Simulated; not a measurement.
# AgAl, a composed functional: a self-consistent calculation at fixed positions

Program: an electronic-structure code (development build), plane waves with its own PAW datasets. The cell is disordered. It was generated, and needn't be a real material.

## Input

Lengths are in Å, energies in eV and positions fractional. Keys for the starting density, mixing and convergence are left out.

```yaml
crystal:
  lattice:
    - [3.108051, 0.765225, -0.246753]
    - [-0.43016, 3.340245, 0.681218]
    - [1.230056, 0.126772, 3.09015]
  atoms:
    - { symbol: Ag, position: [0.831848, 0.689378, 0.884663] }
    - { symbol: Al, position: [0.394652, 0.19665, 0.47845] }
kpoints:
  mp_grid: { grid: [6, 5, 6], shift: [0.5, 0.0, 0.5] }
magnetization:
  spin_polarized: false
scf:
  occupations: { method: fermi_dirac, width: 0.0646 }
  lower_state_search: "off"
hamiltonian:
  pseudopotentials: { kind: paw }
  xc: { exchange: b88, correlation: pbe }
basis:
  ecutwfc: 420
```

## Result

- Free energy: -8148.4022 eV per cell, -4074.2011 eV per atom (its zero depends on the PAW datasets)
- Energy extrapolated to zero smearing: -8148.3956 eV per cell
- Valence electrons: 22
- k-points at the start of the run: 90
- Spin: not polarised

Electrons near each atom are the smooth valence density's integral over a sphere (radii in Å: Ag 1.40, Al 1.40). The spheres may overlap, only waves up to 11 Å⁻¹ are summed, and the values aren't ionic charges.

| Atom | Electrons |
|---|---|
| Ag 1 | 18.27 |
| Al 2 | 2.13 |

Long-wave Fourier components of the smooth valence density, as its integral over the cell times exp(-iG·r), in electrons:

| h k l | d, Å | Re | Im |
|---|---|---|---|
| 0 1 0 | 3.380 | -4.82 | 12.0 |
| 0 0 1 | 3.142 | 9.17 | 8.57 |
| 1 0 0 | 3.064 | 5.89 | 10.8 |
| 1 0 1 | 2.593 | -2.21 | 11.1 |
| 0 1 1 | 2.501 | -9.70 | 4.95 |
| 1 1 0 | 2.324 | -9.85 | 1.32 |
| 1 1 1 | 2.246 | -7.96 | -5.36 |
| 1 -1 0 | 2.219 | 5.89 | -7.33 |
| 0 1 -1 | 2.142 | 3.07 | 8.40 |
| 1 0 -1 | 1.935 | 7.34 | 2.50 |
| 1 -1 1 | 1.909 | 7.70 | -1.46 |
| 1 -1 -1 | 1.729 | -0.27 | -6.78 |
| 0 2 0 | 1.690 | -4.50 | -4.31 |
| 1 1 -1 | 1.634 | -4.03 | 4.67 |

This state isn't known to be the ground state.
